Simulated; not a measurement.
# Tb2O4, PBE: a self-consistent calculation at fixed positions

Program: an electronic-structure code (development build), plane waves with its own PAW datasets. The cell is a known structure type with other elements put in, at an estimated volume. It was generated, and needn't be a real material.

## Input

Lengths are in Å, energies in eV and positions fractional. Keys for the starting density, mixing and convergence are left out.

```yaml
crystal:
  lattice:
    - [2.59183789, 2.59183789, 0.0]
    - [-2.59183789, 2.59183789, 0.0]
    - [0.0, 0.0, 5.18367578]
  atoms:
    - { symbol: Tb, position: [0.0, 0.0, 0.0], spin: 7.0 }
    - { symbol: Tb, position: [0.5, 0.5, 0.5], spin: -7.0 }
    - { symbol: O, position: [0.5, 0.0, 0.25] }
    - { symbol: O, position: [0.0, 0.5, 0.75] }
    - { symbol: O, position: [0.5, 0.0, 0.75] }
    - { symbol: O, position: [0.0, 0.5, 0.25] }
kpoints:
  mp_grid: { grid: [5, 5, 4], shift: [0.5, 0.5, 0.0] }
magnetization:
  spin_polarized: true
scf:
  occupations: { method: gaussian, width: 0.0848 }
hamiltonian:
  pseudopotentials: { kind: paw }
  xc: pbe
basis:
  ecutwfc: 420
```

## Result

- Free energy: -22165.3098 eV per cell, -3694.2183 eV per atom (its zero depends on the PAW datasets)
- Energy extrapolated to zero smearing: -22165.3093 eV per cell
- Valence electrons: 62
- k-points at the start of the run: 18
- Spin: collinear
- Total spin moment of the cell: about 0.0 μB

Electrons near each atom are the smooth valence density's integral over a sphere (radii in Å: Tb 1.40, O 0.95). The spheres may overlap, only waves up to 11 Å⁻¹ are summed, and the values aren't ionic charges. The spin moments are the program's own, from other spheres that don't overlap.

| Atom | Electrons | Spin moment, μB |
|---|---|---|
| Tb 1 | 17.01 | 6.23 |
| Tb 2 | 17.01 | -6.23 |
| O 3 | 5.74 | 0.00 |
| O 4 | 5.74 | 0.00 |
| O 5 | 5.74 | 0.00 |
| O 6 | 5.74 | 0.00 |

Long-wave Fourier components of the smooth valence density, as its integral over the cell times exp(-iG·r), in electrons:

| h k l | d, Å | Re | Im |
|---|---|---|---|
| 0 1 1 | 2.993 | 22.9 | 0.00 |
| 0 1 -1 | 2.993 | 22.9 | 0.00 |
| 1 0 1 | 2.993 | 22.9 | 0.00 |
| 1 0 -1 | 2.993 | 22.9 | 0.00 |
| 0 0 2 | 2.592 | 3.85 | 0.00 |
| 1 1 0 | 2.592 | 3.85 | 0.00 |
| 1 -1 0 | 2.592 | 3.85 | 0.00 |
| 0 2 0 | 1.833 | 23.8 | 0.00 |
| 1 1 2 | 1.833 | 23.8 | 0.00 |
| 1 1 -2 | 1.833 | 23.8 | 0.00 |
| 1 -1 2 | 1.833 | 23.8 | 0.00 |
| 1 -1 -2 | 1.833 | 23.8 | 0.00 |
| 2 0 0 | 1.833 | 23.8 | 0.00 |
| 0 1 3 | 1.563 | 9.82 | 0.00 |

This state isn't known to be the ground state. An open f shell has many self-consistent states, and a run often ends in a higher one.
